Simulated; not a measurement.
# Al2HgSe4, Hartree-Fock: a self-consistent calculation at fixed positions

Program: an electronic-structure code (development build), plane waves with its own PAW datasets. The cell is strained, with displaced atoms. It was generated, and needn't be a real material.

## Input

Lengths are in Å, energies in eV and positions fractional. Keys for the starting density, mixing and convergence are left out.

```yaml
crystal:
  lattice:
    - [-0.001398, 5.793744, -0.029709]
    - [5.849781, -0.001398, -0.013129]
    - [2.936543, 2.924123, -5.44302]
  atoms:
    - { symbol: Al, position: [0.726317, 0.189996, 0.509465] }
    - { symbol: Hg, position: [0.967226, 0.930155, 0.029207] }
    - { symbol: Se, position: [0.400317, 0.41269, 0.691158] }
    - { symbol: Se, position: [0.662077, 0.13431, 0.233375] }
    - { symbol: Se, position: [0.90076, 0.883803, 0.745745] }
    - { symbol: Se, position: [0.160028, 0.613452, 0.279578] }
    - { symbol: Al, position: [0.525201, 0.550813, 0.987635] }
kpoints:
  mp_grid: { grid: [3, 2, 2], shift: [0, 0, 0] }
magnetization:
  spin_polarized: false
scf:
  occupations: { method: cold, width: 0.1779 }
hamiltonian:
  pseudopotentials: { kind: paw }
  xc: hf
basis:
  ecutwfc: 420
```

## Result

The hybrid ran on the mesh above. Its free energy and density were then corrected to a 4×4×4 mesh, by adding the change that a PBE run showed between the two meshes.

- Free energy: -36457.2523 eV per cell, -5208.1789 eV per atom (its zero depends on the PAW datasets)
- Valence electrons: 90
- k-points at the start of the run: 8
- Spin: not polarised

Electrons near each atom are the smooth valence density's integral over a sphere (radii in Å: Al 1.40, Hg 1.40, Se 1.40). The spheres may overlap, only waves up to 11 Å⁻¹ are summed, and the values aren't ionic charges.

| Atom | Electrons |
|---|---|
| Al 1 | 2.11 |
| Hg 2 | 18.83 |
| Se 3 | 15.00 |
| Se 4 | 15.31 |
| Se 5 | 15.45 |
| Se 6 | 15.12 |
| Al 7 | 1.96 |

Long-wave Fourier components of the smooth valence density, as its integral over the cell times exp(-iG·r), in electrons:

| h k l | d, Å | Re | Im |
|---|---|---|---|
| 0 0 1 | 5.421 | 10.0 | -3.54 |
| 0 1 1 | 5.158 | 17.3 | 5.94 |
| 0 1 0 | 5.139 | 11.3 | 6.84 |
| 1 0 1 | 5.132 | 16.7 | 5.78 |
| 1 0 0 | 5.088 | 14.7 | 5.05 |
| 1 -1 0 | 4.117 | 15.3 | 2.45 |
| 1 1 1 | 4.115 | 12.8 | 2.06 |
| 1 1 2 | 3.295 | 9.33 | -40.4 |
| 1 -1 1 | 3.285 | 15.5 | 38.5 |
| 1 -1 -1 | 3.272 | 5.15 | -45.7 |
| 1 1 0 | 3.261 | 23.5 | 52.3 |
| 0 1 2 | 3.081 | 3.99 | 0.47 |
| 1 0 2 | 3.081 | 11.2 | 4.93 |
| 0 1 -1 | 3.068 | 18.3 | 7.31 |

This state isn't known to be the ground state.
